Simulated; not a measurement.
# Ru4Te8, PBE: a self-consistent calculation at fixed positions

Program: an electronic-structure code (development build), plane waves with its own PAW datasets. The cell is a slab in vacuum. It was generated, and needn't be a real material.

## Input

Lengths are in Å, energies in eV and positions fractional. Keys for the starting density, mixing and convergence are left out.

```yaml
crystal:
  lattice:
    - [6.388676, 0.0, 0.0]
    - [-0.019429, -6.324768, 0.0]
    - [0.0, 0.0, 17.896876]
  atoms:
    - { symbol: Ru, position: [0.999507, 0.957858, 0.180444] }
    - { symbol: Ru, position: [0.48478, 0.980918, 0.34127] }
    - { symbol: Ru, position: [0.977965, 0.47956, 0.344551] }
    - { symbol: Ru, position: [0.528248, 0.51869, 0.149491] }
    - { symbol: Te, position: [0.39165, 0.313542, 0.307162] }
    - { symbol: Te, position: [0.849459, 0.571765, 0.209064] }
    - { symbol: Te, position: [0.644217, 0.089403, 0.112763] }
    - { symbol: Te, position: [0.118956, 0.836172, 0.024983] }
    - { symbol: Te, position: [0.663209, 0.620176, 0.01624] }
    - { symbol: Te, position: [0.120414, 0.401747, 0.114758] }
    - { symbol: Te, position: [0.331056, 0.883389, 0.219776] }
    - { symbol: Te, position: [0.915478, 0.145567, 0.284054] }
kpoints:
  mp_grid: { grid: [3, 3, 1], shift: [0.0, 0.0, 0.0] }
magnetization:
  spin_polarized: false
scf:
  occupations: { method: fermi_dirac }
  lower_state_search: "off"
hamiltonian:
  pseudopotentials: { kind: paw }
  xc: pbe
basis:
  ecutwfc: 420
```

## Result

- Free energy: -79344.5603 eV per cell, -6612.0467 eV per atom (its zero depends on the PAW datasets)
- Energy extrapolated to zero smearing: -79344.3618 eV per cell
- Valence electrons: 192
- k-points at the start of the run: 5
- Spin: not polarised

Electrons near each atom are the smooth valence density's integral over a sphere (radii in Å: Ru 1.40, Te 1.40). The spheres may overlap, only waves up to 11 Å⁻¹ are summed, and the values aren't ionic charges.

| Atom | Electrons |
|---|---|
| Ru 1 | 15.67 |
| Ru 2 | 15.25 |
| Ru 3 | 15.03 |
| Ru 4 | 15.21 |
| Te 5 | 14.25 |
| Te 6 | 14.40 |
| Te 7 | 14.01 |
| Te 8 | 13.92 |
| Te 9 | 13.96 |
| Te 10 | 14.07 |
| Te 11 | 14.38 |
| Te 12 | 14.41 |

Long-wave Fourier components of the smooth valence density, as its integral over the cell times exp(-iG·r), in electrons:

| h k l | d, Å | Re | Im |
|---|---|---|---|
| 0 0 1 | 17.897 | 51.6 | -139 |
| 0 0 2 | 8.948 | -44.6 | -32.1 |
| 1 0 0 | 6.389 | 7.15 | 4.36 |
| 0 1 0 | 6.325 | -1.95 | 2.64 |
| 1 0 1 | 6.017 | 4.28 | 0.90 |
| 1 0 -1 | 6.017 | 2.83 | 12.8 |
| 0 0 3 | 5.966 | 14.5 | -0.27 |
| 0 1 1 | 5.963 | -16.1 | 19.3 |
| 0 1 -1 | 5.963 | 4.45 | 24.8 |
| 1 0 2 | 5.199 | 1.32 | -0.45 |
| 1 0 -2 | 5.199 | -11.1 | 7.55 |
| 0 1 2 | 5.165 | 4.04 | 24.0 |
| 0 1 -2 | 5.165 | -23.1 | 15.7 |
| 1 -1 0 | 4.502 | -6.30 | -12.6 |

This state isn't known to be the ground state.
